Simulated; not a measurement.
# LaBi2O4Br, PBE: a self-consistent calculation at fixed positions

Program: an electronic-structure code (development build), plane waves with its own PAW datasets. The cell is a known structure type with other elements put in, at an estimated volume. It was generated, and needn't be a real material.

## Input

Lengths are in Å, energies in eV and positions fractional. Keys for the starting density, mixing and convergence are left out.

```yaml
crystal:
  lattice:
    - [3.897645, 0.0, 0.0]
    - [0.0, 3.897645, 0.0]
    - [0.0, 0.0, 9.254979]
  atoms:
    - { symbol: La, position: [0.0, 0.0, 0.0] }
    - { symbol: Bi, position: [0.5, 0.5, 0.7293] }
    - { symbol: Bi, position: [0.5, 0.5, 0.2707] }
    - { symbol: O, position: [0.5, 0.0, 0.854] }
    - { symbol: O, position: [0.0, 0.5, 0.854] }
    - { symbol: O, position: [0.5, 0.0, 0.146] }
    - { symbol: O, position: [0.0, 0.5, 0.146] }
    - { symbol: Br, position: [0.0, 0.0, 0.5] }
kpoints:
  mp_grid: { grid: [5, 5, 2], shift: [0.0, 0.0, 0.5] }
magnetization:
  spin_polarized: false
scf:
  occupations: { method: fermi_dirac, width: 0.0453 }
  lower_state_search: "off"
hamiltonian:
  pseudopotentials: { kind: paw }
  xc: pbe
basis:
  ecutwfc: 420
```

## Result

- Free energy: -36100.9954 eV per cell, -4512.6244 eV per atom (its zero depends on the PAW datasets)
- Energy extrapolated to zero smearing: -36100.9954 eV per cell
- Valence electrons: 72
- k-points at the start of the run: 6
- Spin: not polarised

Electrons near each atom are the smooth valence density's integral over a sphere (radii in Å: La 1.40, Bi 1.40, O 0.95, Br 1.40). The spheres may overlap, only waves up to 11 Å⁻¹ are summed, and the values aren't ionic charges.

| Atom | Electrons |
|---|---|
| La 1 | 8.50 |
| Bi 2 | 12.69 |
| Bi 3 | 12.69 |
| O 4 | 5.71 |
| O 5 | 5.71 |
| O 6 | 5.71 |
| O 7 | 5.71 |
| Br 8 | 6.07 |

Long-wave Fourier components of the smooth valence density, as its integral over the cell times exp(-iG·r), in electrons:

| h k l | d, Å | Re | Im |
|---|---|---|---|
| 0 0 1 | 9.255 | 14.0 | 0.00 |
| 0 0 2 | 4.628 | -14.9 | 0.00 |
| 0 1 0 | 3.898 | -9.39 | 0.00 |
| 1 0 0 | 3.898 | -9.39 | 0.00 |
| 0 1 1 | 3.592 | 4.10 | 0.00 |
| 0 1 -1 | 3.592 | 4.10 | 0.00 |
| 1 0 1 | 3.592 | 4.10 | 0.00 |
| 1 0 -1 | 3.592 | 4.10 | 0.00 |
| 0 0 3 | 3.085 | -9.63 | 0.00 |
| 0 1 2 | 2.981 | 22.0 | 0.00 |
| 0 1 -2 | 2.981 | 22.0 | 0.00 |
| 1 0 2 | 2.981 | 22.0 | 0.00 |
| 1 0 -2 | 2.981 | 22.0 | 0.00 |
| 1 1 0 | 2.756 | 3.08 | 0.00 |

This state isn't known to be the ground state.
